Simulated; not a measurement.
# Ba2Cl2Br2, PBE: a self-consistent calculation at fixed positions

Program: an electronic-structure code (development build), plane waves with its own PAW datasets. The cell is a known structure type with other elements put in, at an estimated volume. It was generated, and needn't be a real material.

## Input

Lengths are in Å, energies in eV and positions fractional. Keys for the starting density, mixing and convergence are left out.

```yaml
crystal:
  lattice:
    - [4.892264, 0.0, 0.0]
    - [0.0, 4.892264, 0.0]
    - [0.0, 0.0, 7.962256]
  atoms:
    - { symbol: Ba, position: [0.0, 0.5, 0.175] }
    - { symbol: Ba, position: [0.5, 0.0, 0.825] }
    - { symbol: Cl, position: [0.0, 0.0, 0.0] }
    - { symbol: Cl, position: [0.5, 0.5, 0.0] }
    - { symbol: Br, position: [0.0, 0.5, 0.67] }
    - { symbol: Br, position: [0.5, 0.0, 0.33] }
kpoints:
  mp_grid: { grid: [4, 4, 3], shift: [0.0, 0.0, 0.5] }
magnetization:
  spin_polarized: false
scf:
  occupations: { method: fermi_dirac }
  lower_state_search: "off"
hamiltonian:
  pseudopotentials: { kind: paw }
  xc: pbe
basis:
  ecutwfc: 420
```

## Result

- Free energy: -19637.2249 eV per cell, -3272.8708 eV per atom (its zero depends on the PAW datasets)
- Energy extrapolated to zero smearing: -19637.2249 eV per cell
- Valence electrons: 48
- k-points at the start of the run: 12
- Spin: not polarised

Electrons near each atom are the smooth valence density's integral over a sphere (radii in Å: Ba 1.40, Cl 1.28, Br 1.40). The spheres may overlap, only waves up to 11 Å⁻¹ are summed, and the values aren't ionic charges.

| Atom | Electrons |
|---|---|
| Ba 1 | 7.41 |
| Ba 2 | 7.41 |
| Cl 3 | 6.39 |
| Cl 4 | 6.39 |
| Br 5 | 6.07 |
| Br 6 | 6.07 |

Long-wave Fourier components of the smooth valence density, as its integral over the cell times exp(-iG·r), in electrons:

| h k l | d, Å | Re | Im |
|---|---|---|---|
| 0 0 1 | 7.962 | 14.2 | 0.00 |
| 0 1 1 | 4.168 | 0.00 | 1.63 |
| 0 1 -1 | 4.168 | 0.00 | -1.63 |
| 1 0 1 | 4.168 | 0.00 | -1.63 |
| 1 0 -1 | 4.168 | 0.00 | 1.63 |
| 0 0 2 | 3.981 | -1.04 | 0.00 |
| 1 1 0 | 3.459 | -7.46 | 0.00 |
| 1 -1 0 | 3.459 | -7.46 | 0.00 |
| 1 1 1 | 3.173 | 7.27 | 0.00 |
| 1 1 -1 | 3.173 | 7.27 | 0.00 |
| 1 -1 1 | 3.173 | 7.27 | 0.00 |
| 1 -1 -1 | 3.173 | 7.27 | 0.00 |
| 0 1 2 | 3.088 | 0.00 | 11.1 |
| 0 1 -2 | 3.088 | 0.00 | -11.1 |

This state isn't known to be the ground state.
